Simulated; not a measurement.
# Li4Cl4O8, r2SCAN: a self-consistent calculation at fixed positions

Program: an electronic-structure code (development build), plane waves with its own PAW datasets. The cell is a slab in vacuum. It was generated, and needn't be a real material.

## Input

Lengths are in Å, energies in eV and positions fractional. Keys for the starting density, mixing and convergence are left out.

```yaml
crystal:
  lattice:
    - [10.222998, 0.0, 0.0]
    - [0.051643, -6.591403, 0.0]
    - [0.0, 0.0, 19.12802833]
  atoms:
    - { symbol: Li, position: [0.250496, 0.099053, 0.53248924] }
    - { symbol: Li, position: [0.751367, 0.59586, 0.53269429] }
    - { symbol: Li, position: [0.246442, 0.597037, 0.53438779] }
    - { symbol: Li, position: [0.755469, 0.095545, 0.53387207] }
    - { symbol: Cl, position: [0.07515, 0.861831, 0.4469416] }
    - { symbol: Cl, position: [0.563152, 0.846795, 0.44650459] }
    - { symbol: Cl, position: [0.430036, 0.349584, 0.44437408] }
    - { symbol: Cl, position: [0.930642, 0.347543, 0.44684633] }
    - { symbol: O, position: [0.160618, 0.653713, 0.44891678] }
    - { symbol: O, position: [0.655821, 0.844502, 0.51602232] }
    - { symbol: O, position: [0.162525, 0.044194, 0.44520254] }
    - { symbol: O, position: [0.667366, 0.347437, 0.5549314] }
    - { symbol: O, position: [0.342211, 0.865424, 0.55562592] }
    - { symbol: O, position: [0.842706, 0.546373, 0.44790537] }
    - { symbol: O, position: [0.342157, 0.336305, 0.50914407] }
    - { symbol: O, position: [0.843499, 0.150842, 0.444925] }
kpoints:
  mp_grid: { grid: [2, 3, 1], shift: [0.5, 0.5, 0.0] }
magnetization:
  spin_polarized: false
scf:
  occupations: { method: fermi_dirac }
  lower_state_search: "off"
hamiltonian:
  pseudopotentials: { kind: paw }
  xc: r2scan
efield:
  axis: 3
  dipole_correction: true
  amplitude: -0.002
basis:
  ecutwfc: 500
```

## Result

- Free energy: -9686.0838 eV per cell, -605.3802 eV per atom (its zero depends on the PAW datasets)
- Energy extrapolated to zero smearing: -9685.7718 eV per cell
- Valence electrons: 88
- k-points at the start of the run: 3
- Spin: not polarised

Electrons near each atom are the smooth valence density's integral over a sphere (radii in Å: Li 1.40, Cl 1.28, O 0.95). The spheres may overlap, only waves up to 11 Å⁻¹ are summed, and the values aren't ionic charges.

| Atom | Electrons |
|---|---|
| Li 1 | 3.62 |
| Li 2 | 3.49 |
| Li 3 | 3.11 |
| Li 4 | 3.26 |
| Cl 5 | 7.41 |
| Cl 6 | 6.42 |
| Cl 7 | 6.73 |
| Cl 8 | 7.25 |
| O 9 | 5.68 |
| O 10 | 5.69 |
| O 11 | 5.84 |
| O 12 | 5.37 |
| O 13 | 5.36 |
| O 14 | 5.72 |
| O 15 | 5.83 |
| O 16 | 5.72 |

Long-wave Fourier components of the smooth valence density, as its integral over the cell times exp(-iG·r), in electrons:

| h k l | d, Å | Re | Im |
|---|---|---|---|
| 0 0 1 | 19.128 | -83.0 | -9.59 |
| 1 0 0 | 10.223 | -0.58 | -0.45 |
| 0 0 2 | 9.564 | 69.2 | 17.0 |
| 1 0 1 | 9.016 | 0.34 | -6.35 |
| 1 0 -1 | 9.016 | 1.26 | 7.22 |
| 1 0 2 | 6.984 | -0.56 | 12.1 |
| 1 0 -2 | 6.984 | -2.28 | -12.9 |
| 0 1 0 | 6.591 | 1.18 | -0.68 |
| 0 0 3 | 6.376 | -49.5 | -20.6 |
| 0 1 1 | 6.232 | -1.36 | 0.68 |
| 0 1 -1 | 6.232 | -0.75 | 0.50 |
| 1 1 0 | 5.560 | 4.58 | -5.44 |
| 1 -1 0 | 5.520 | -5.32 | -4.57 |
| 0 1 2 | 5.427 | 1.23 | -0.57 |

This state isn't known to be the ground state.
